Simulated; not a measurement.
# Os2, PBE: a self-consistent calculation at fixed positions

Program: an electronic-structure code (development build), plane waves with its own PAW datasets. The cell matches entry 9017843 of the Crystallography Open Database, at 0.985 times its volume per atom.

## Input

Lengths are in Å, energies in eV and positions fractional. Keys for the starting density, mixing and convergence are left out.

```yaml
crystal:
  lattice:
    - [2.71987191, 0.0, 0.0]
    - [-1.35993596, 2.35547811, 0.0]
    - [0.0, 0.0, 4.29722055]
  atoms:
    - { symbol: Os, position: [0.33333, 0.66667, 0.25] }
    - { symbol: Os, position: [0.66666, 0.33333, 0.75] }
kpoints:
  mp_grid: { grid: [8, 8, 4], shift: [0.0, 0.0, 0.0] }
magnetization:
  spin_polarized: false
scf:
  occupations: { method: fermi_dirac, width: 0.0153 }
hamiltonian:
  pseudopotentials: { kind: paw }
  xc: pbe
basis:
  ecutwfc: 420
```

## Result

- Free energy: -22769.0878 eV per cell, -11384.5439 eV per atom (its zero depends on the PAW datasets)
- Energy extrapolated to zero smearing: -22769.0873 eV per cell
- Valence electrons: 32
- k-points at the start of the run: 30
- Spin: not polarised

Electrons near each atom are the smooth valence density's integral over a sphere (radii in Å: Os 1.40). The spheres may overlap, only waves up to 11 Å⁻¹ are summed, and the values aren't ionic charges.

| Atom | Electrons |
|---|---|
| Os 1 | 15.27 |
| Os 2 | 15.27 |

Long-wave Fourier components of the smooth valence density, as its integral over the cell times exp(-iG·r), in electrons:

| h k l | d, Å | Re | Im |
|---|---|---|---|
| 0 1 0 | 2.356 | -6.66 | 0.00 |
| 1 0 0 | 2.356 | -6.66 | 0.00 |
| 1 -1 0 | 2.356 | -6.66 | 0.00 |
| 0 0 2 | 2.149 | -11.5 | 0.00 |
| 0 1 1 | 2.066 | 9.29 | 0.00 |
| 0 1 -1 | 2.066 | -9.29 | 0.00 |
| 1 -1 1 | 2.066 | 9.29 | 0.00 |
| 1 -1 -1 | 2.066 | -9.29 | 0.00 |
| 1 0 1 | 2.066 | -9.29 | 0.00 |
| 1 0 -1 | 2.066 | 9.29 | 0.00 |
| 0 1 2 | 1.587 | 3.01 | 0.00 |
| 0 1 -2 | 1.587 | 3.01 | 0.00 |
| 1 -1 2 | 1.587 | 3.01 | 0.00 |
| 1 -1 -2 | 1.587 | 3.01 | 0.00 |

This state isn't known to be the ground state.
